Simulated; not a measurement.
# N4Be4H2, LDA: a self-consistent calculation at fixed positions

Program: an electronic-structure code (development build), plane waves with its own PAW datasets. The cell is a known structure type with other elements put in, at an estimated volume. It was generated, and needn't be a real material.

## Input

Lengths are in Å, energies in eV and positions fractional. Keys for the starting density, mixing and convergence are left out.

```yaml
crystal:
  lattice:
    - [-2.399081, 2.399081, 2.967716]
    - [2.399081, -2.399081, 2.967716]
    - [2.399081, 2.399081, -2.967716]
  atoms:
    - { symbol: "N", position: [0.3312, 0.8312, 0.1624] }
    - { symbol: "N", position: [0.8312, 0.6688, 0.5] }
    - { symbol: "N", position: [0.6688, 0.1688, 0.8376] }
    - { symbol: "N", position: [0.1688, 0.3312, 0.5] }
    - { symbol: Be, position: [0.8794, 0.3794, 0.2588] }
    - { symbol: Be, position: [0.3794, 0.1206, 0.5] }
    - { symbol: Be, position: [0.1206, 0.6206, 0.7412] }
    - { symbol: Be, position: [0.6206, 0.8794, 0.5] }
    - { symbol: H, position: [0.25, 0.25, 0.0] }
    - { symbol: H, position: [0.75, 0.75, 0.0] }
kpoints:
  mp_grid: { grid: [5, 5, 5], shift: [0.0, 0.0, 0.0] }
magnetization:
  spin_polarized: false
scf:
  occupations: { method: gaussian, width: 0.0804 }
  lower_state_search: "off"
hamiltonian:
  pseudopotentials: { kind: paw }
  xc: lda
basis:
  ecutwfc: 420
```

## Result

- Free energy: -1870.0059 eV per cell, -187.0006 eV per atom (its zero depends on the PAW datasets)
- Energy extrapolated to zero smearing: -1869.9926 eV per cell
- Valence electrons: 30
- k-points at the start of the run: 18
- Spin: not polarised

Electrons near each atom are the smooth valence density's integral over a sphere (radii in Å: N 1.02, Be 1.31, H 0.66). The spheres may overlap, only waves up to 11 Å⁻¹ are summed, and the values aren't ionic charges.

| Atom | Electrons |
|---|---|
| N 1 | 5.23 |
| N 2 | 5.23 |
| N 3 | 5.23 |
| N 4 | 5.23 |
| Be 5 | 6.27 |
| Be 6 | 6.27 |
| Be 7 | 6.27 |
| Be 8 | 6.27 |
| H 9 | 0.33 |
| H 10 | 0.33 |

Long-wave Fourier components of the smooth valence density, as its integral over the cell times exp(-iG·r), in electrons:

| h k l | d, Å | Re | Im |
|---|---|---|---|
| 0 0 1 | 3.393 | -4.25 | 0.00 |
| 1 -1 0 | 3.393 | -4.25 | 0.00 |
| 1 1 -1 | 2.968 | 15.6 | 0.00 |
| 1 -1 1 | 2.399 | -5.01 | 0.00 |
| 1 -1 -1 | 2.399 | -5.01 | 0.00 |
| 0 2 -1 | 2.234 | -3.76 | 0.00 |
| 1 1 0 | 2.234 | -3.76 | 0.00 |
| 1 1 -2 | 2.234 | -3.76 | 0.00 |
| 2 0 -1 | 2.234 | -3.76 | 0.00 |
| 0 1 1 | 2.018 | 5.99 | 0.00 |
| 0 1 -2 | 2.018 | -5.99 | 0.00 |
| 1 0 1 | 2.018 | -5.99 | 0.00 |
| 1 0 -2 | 2.018 | 5.99 | 0.00 |
| 1 -2 0 | 2.018 | -5.99 | 0.00 |

This state isn't known to be the ground state.
